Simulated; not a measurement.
# Bi4Pr2Au2, PBE: a self-consistent calculation at fixed positions

Program: an electronic-structure code (development build), plane waves with its own PAW datasets. The cell is strained, with displaced atoms. It was generated, and needn't be a real material.

## Input

Lengths are in Å, energies in eV and positions fractional. Keys for the starting density, mixing and convergence are left out.

```yaml
crystal:
  lattice:
    - [4.687965, 0.012803, 0.0412]
    - [0.012803, 4.645731, -0.064782]
    - [0.087938, -0.138273, 9.871998]
  atoms:
    - { symbol: Bi, position: [0.198367, 0.292901, 0.811079] }
    - { symbol: Bi, position: [0.780664, 0.756228, 0.177611] }
    - { symbol: Pr, position: [0.787851, 0.676133, 0.742136], spin: 2.0 }
    - { symbol: Pr, position: [0.262587, 0.263591, 0.24637], spin: -2.0 }
    - { symbol: Bi, position: [0.737329, 0.275669, 0.513896] }
    - { symbol: Bi, position: [0.296274, 0.787956, 0.543439] }
    - { symbol: Au, position: [0.728074, 0.269085, 0.003861] }
    - { symbol: Au, position: [0.252693, 0.689911, 0.974264] }
kpoints:
  mp_grid: { grid: [4, 4, 2], shift: [0.0, 0.0, 0.0] }
magnetization:
  spin_polarized: true
scf:
  occupations: { method: fermi_dirac }
hamiltonian:
  pseudopotentials: { kind: paw }
  xc: pbe
basis:
  ecutwfc: 420
```

## Result

- Free energy: -89755.9424 eV per cell, -11219.4928 eV per atom (its zero depends on the PAW datasets)
- Energy extrapolated to zero smearing: -89755.7479 eV per cell
- Valence electrons: 124
- k-points at the start of the run: 20
- Spin: collinear
- Total spin moment of the cell: about -0.3 μB

Electrons near each atom are the smooth valence density's integral over a sphere (radii in Å: Bi 1.40, Pr 1.40, Au 1.40). The spheres may overlap, only waves up to 11 Å⁻¹ are summed, and the values aren't ionic charges. The spin moments are the program's own, from other spheres that don't overlap.

| Atom | Electrons | Spin moment, μB |
|---|---|---|
| Bi 1 | 13.14 | -0.01 |
| Bi 2 | 12.91 | 0.01 |
| Pr 3 | 10.66 | 1.98 |
| Pr 4 | 10.40 | -2.27 |
| Bi 5 | 12.95 | 0.01 |
| Bi 6 | 12.93 | 0.01 |
| Au 7 | 17.86 | 0.00 |
| Au 8 | 17.98 | -0.01 |

Long-wave Fourier components of the smooth valence density, as its integral over the cell times exp(-iG·r), in electrons:

| h k l | d, Å | Re | Im |
|---|---|---|---|
| 0 0 1 | 9.868 | 19.6 | 7.89 |
| 0 0 2 | 4.934 | 18.2 | -6.18 |
| 1 0 0 | 4.687 | 0.65 | 0.56 |
| 0 1 0 | 4.644 | -13.9 | -1.58 |
| 1 0 1 | 4.263 | 10.6 | 2.56 |
| 0 1 -1 | 4.248 | -7.60 | 5.99 |
| 1 0 -1 | 4.205 | -3.57 | -3.51 |
| 0 1 1 | 4.157 | -9.32 | -6.63 |
| 0 1 -2 | 3.430 | -12.5 | 2.55 |
| 1 0 2 | 3.429 | 6.02 | 4.90 |
| 1 0 -2 | 3.369 | -23.8 | 0.90 |
| 0 1 2 | 3.336 | 10.9 | -5.04 |
| 1 1 0 | 3.309 | 11.1 | 0.70 |
| 1 -1 0 | 3.289 | -14.3 | -0.58 |

This state isn't known to be the ground state. An open f shell has many self-consistent states, and a run often ends in a higher one.
